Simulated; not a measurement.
# RbCd, r2SCAN: a self-consistent calculation at fixed positions

Program: an electronic-structure code (development build), plane waves with its own PAW datasets. The cell is a known structure type with other elements put in, at an estimated volume. It was generated, and needn't be a real material.

## Input

Lengths are in Å, energies in eV and positions fractional. Keys for the starting density, mixing and convergence are left out.

```yaml
crystal:
  lattice:
    - [4.218382, 0.0, 0.0]
    - [0.0, 4.218382, 0.0]
    - [0.0, 0.0, 4.218382]
  atoms:
    - { symbol: Rb, position: [0.0, 0.0, 0.0] }
    - { symbol: Cd, position: [0.5, 0.5, 0.5] }
kpoints:
  mp_grid: { grid: [4, 4, 4], shift: [0.5, 0.5, 0.5] }
magnetization:
  spin_polarized: false
scf:
  occupations: { method: fermi_dirac }
  lower_state_search: "off"
hamiltonian:
  pseudopotentials: { kind: paw }
  xc: r2scan
basis:
  ecutwfc: 500
```

## Result

- Free energy: -11545.9110 eV per cell, -5772.9555 eV per atom (its zero depends on the PAW datasets)
- Energy extrapolated to zero smearing: -11545.8777 eV per cell
- Valence electrons: 29
- k-points at the start of the run: 4
- Spin: not polarised

Electrons near each atom are the smooth valence density's integral over a sphere (radii in Å: Rb 1.40, Cd 1.40). The spheres may overlap, only waves up to 11 Å⁻¹ are summed, and the values aren't ionic charges.

| Atom | Electrons |
|---|---|
| Rb 1 | 7.48 |
| Cd 2 | 18.67 |

Long-wave Fourier components of the smooth valence density, as its integral over the cell times exp(-iG·r), in electrons:

| h k l | d, Å | Re | Im |
|---|---|---|---|
| 0 0 1 | 4.218 | -10.4 | 0.00 |
| 0 1 0 | 4.218 | -10.4 | 0.00 |
| 1 0 0 | 4.218 | -10.4 | 0.00 |
| 0 1 1 | 2.983 | 17.5 | 0.00 |
| 0 1 -1 | 2.983 | 17.5 | 0.00 |
| 1 0 1 | 2.983 | 17.5 | 0.00 |
| 1 0 -1 | 2.983 | 17.5 | 0.00 |
| 1 1 0 | 2.983 | 17.5 | 0.00 |
| 1 -1 0 | 2.983 | 17.5 | 0.00 |
| 1 1 1 | 2.436 | -8.38 | 0.00 |
| 1 1 -1 | 2.436 | -8.38 | 0.00 |
| 1 -1 1 | 2.436 | -8.38 | 0.00 |
| 1 -1 -1 | 2.436 | -8.38 | 0.00 |
| 0 0 2 | 2.109 | 12.0 | 0.00 |

This state isn't known to be the ground state.
